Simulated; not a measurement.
# BaF8B2, r2SCAN: a self-consistent calculation at fixed positions

Program: an electronic-structure code (development build), plane waves with its own PAW datasets. The cell is strained, with displaced atoms. It was generated, and needn't be a real material.

## Input

Lengths are in Å, energies in eV and positions fractional. Keys for the starting density, mixing and convergence are left out.

```yaml
crystal:
  lattice:
    - [0.054869, 5.069186, -0.055389]
    - [6.094955, -2.466121, 0.110781]
    - [1.676212, 0.068241, -4.441099]
  atoms:
    - { symbol: Ba, position: [0.004218, 0.999887, 0.002662] }
    - { symbol: F, position: [0.599932, 0.199343, 0.075279] }
    - { symbol: F, position: [0.400579, 0.798097, 0.929896] }
    - { symbol: F, position: [0.767551, 0.541104, 0.148755] }
    - { symbol: F, position: [0.230562, 0.460816, 0.846035] }
    - { symbol: F, position: [0.389782, 0.23282, 0.470977] }
    - { symbol: F, position: [0.15523, 0.768105, 0.533393] }
    - { symbol: F, position: [0.614141, 0.773018, 0.532844] }
    - { symbol: F, position: [0.8466, 0.233118, 0.463052] }
    - { symbol: B, position: [0.652153, 0.304639, 0.292774] }
    - { symbol: B, position: [0.348674, 0.690595, 0.703428] }
kpoints:
  mp_grid: { grid: [4, 3, 4], shift: [0.5, 0.0, 0.0] }
magnetization:
  spin_polarized: false
scf:
  occupations: { method: gaussian, width: 0.1126 }
  lower_state_search: "off"
hamiltonian:
  pseudopotentials: { kind: paw }
  xc: r2scan
basis:
  ecutwfc: 500
```

## Result

- Free energy: -12770.7922 eV per cell, -1160.9811 eV per atom (its zero depends on the PAW datasets)
- Energy extrapolated to zero smearing: -12770.7922 eV per cell
- Valence electrons: 72
- k-points at the start of the run: 24
- Spin: not polarised

Electrons near each atom are the smooth valence density's integral over a sphere (radii in Å: Ba 1.40, F 0.96, B 1.15). The spheres may overlap, only waves up to 11 Å⁻¹ are summed, and the values aren't ionic charges.

| Atom | Electrons |
|---|---|
| Ba 1 | 7.27 |
| F 2 | 6.88 |
| F 3 | 6.86 |
| F 4 | 6.89 |
| F 5 | 6.91 |
| F 6 | 6.88 |
| F 7 | 6.85 |
| F 8 | 6.88 |
| F 9 | 6.86 |
| B 10 | 6.22 |
| B 11 | 6.22 |

Long-wave Fourier components of the smooth valence density, as its integral over the cell times exp(-iG·r), in electrons:

| h k l | d, Å | Re | Im |
|---|---|---|---|
| 0 1 0 | 5.757 | -0.23 | 0.07 |
| 1 0 0 | 4.660 | -7.53 | -0.05 |
| 1 -1 0 | 4.616 | -7.37 | 0.04 |
| 0 0 1 | 4.463 | -1.31 | -0.17 |
| 0 1 1 | 4.307 | -11.5 | -0.07 |
| 1 0 1 | 3.513 | 14.6 | -0.05 |
| 1 -1 -1 | 3.412 | 14.1 | -0.35 |
| 1 1 0 | 3.079 | 6.70 | 0.10 |
| 0 1 -1 | 3.059 | 6.88 | 0.43 |
| 1 -2 0 | 3.041 | 6.72 | -0.06 |
| 1 -1 1 | 3.037 | -14.7 | 0.05 |
| 1 0 -1 | 2.995 | -15.3 | 0.05 |
| 1 1 1 | 2.961 | -0.77 | -0.82 |
| 0 2 1 | 2.912 | 15.0 | -0.41 |

This state isn't known to be the ground state.
